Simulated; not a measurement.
# Eu4Zn4, r2SCAN: a self-consistent calculation at fixed positions

Program: an electronic-structure code (development build), plane waves with its own PAW datasets. The cell is strained, with displaced atoms. It was generated, and needn't be a real material.

## Input

Lengths are in Å, energies in eV and positions fractional. Keys for the starting density, mixing and convergence are left out.

```yaml
crystal:
  lattice:
    - [3.816671, 3.73128, -3.921948]
    - [-3.879205, 3.682259, 3.810392]
    - [3.627423, -0.087045, 3.645656]
  atoms:
    - { symbol: Eu, position: [0.013012, 8.2e-05, 0.002852] }
    - { symbol: Eu, position: [0.504646, 0.514904, 0.997904] }
    - { symbol: Eu, position: [0.739318, 0.253959, 0.529114] }
    - { symbol: Eu, position: [0.262568, 0.756168, 0.509774] }
    - { symbol: Zn, position: [0.250587, 0.245529, 0.494469] }
    - { symbol: Zn, position: [0.765063, 0.759006, 0.505049] }
    - { symbol: Zn, position: [0.507425, 0.999239, 0.003259] }
    - { symbol: Zn, position: [0.00416, 0.503461, 0.984927] }
kpoints:
  mp_grid: { grid: [3, 3, 4], shift: [0.0, 0.5, 0.5] }
magnetization:
  spin_polarized: false
scf:
  occupations: { method: fermi_dirac }
  lower_state_search: standard
hamiltonian:
  pseudopotentials: { kind: paw }
  xc: r2scan
basis:
  ecutwfc: 500
```

## Result

- Free energy: -48396.0235 eV per cell, -6049.5029 eV per atom (its zero depends on the PAW datasets)
- Energy extrapolated to zero smearing: -48395.7402 eV per cell
- Valence electrons: 116
- k-points at the start of the run: 18
- Spin: not polarised

Electrons near each atom are the smooth valence density's integral over a sphere (radii in Å: Eu 1.40, Zn 1.40). The spheres may overlap, only waves up to 11 Å⁻¹ are summed, and the values aren't ionic charges.

| Atom | Electrons |
|---|---|
| Eu 1 | 14.68 |
| Eu 2 | 14.69 |
| Eu 3 | 14.68 |
| Eu 4 | 14.69 |
| Zn 5 | 11.18 |
| Zn 6 | 11.17 |
| Zn 7 | 11.20 |
| Zn 8 | 11.18 |

Long-wave Fourier components of the smooth valence density, as its integral over the cell times exp(-iG·r), in electrons:

| h k l | d, Å | Re | Im |
|---|---|---|---|
| 1 0 0 | 6.156 | -1.15 | -0.57 |
| 0 1 0 | 6.104 | 1.20 | 1.61 |
| 1 -1 0 | 5.455 | -0.01 | -1.10 |
| 0 0 1 | 5.141 | 0.21 | 4.00 |
| 1 0 -1 | 4.006 | 2.84 | -0.80 |
| 0 1 -1 | 3.981 | -1.64 | 2.71 |
| 1 0 1 | 3.888 | -1.29 | 0.36 |
| 0 1 1 | 3.885 | -0.15 | -0.30 |
| 1 -1 -1 | 3.750 | 7.20 | 5.15 |
| 1 -1 1 | 3.732 | 7.41 | -1.98 |
| 1 1 0 | 3.705 | 7.35 | -1.13 |
| 2 -1 0 | 3.276 | 3.54 | -2.65 |
| 1 -2 0 | 3.253 | 2.02 | -1.73 |
| 2 0 0 | 3.078 | 0.17 | -1.49 |

This state isn't known to be the ground state.
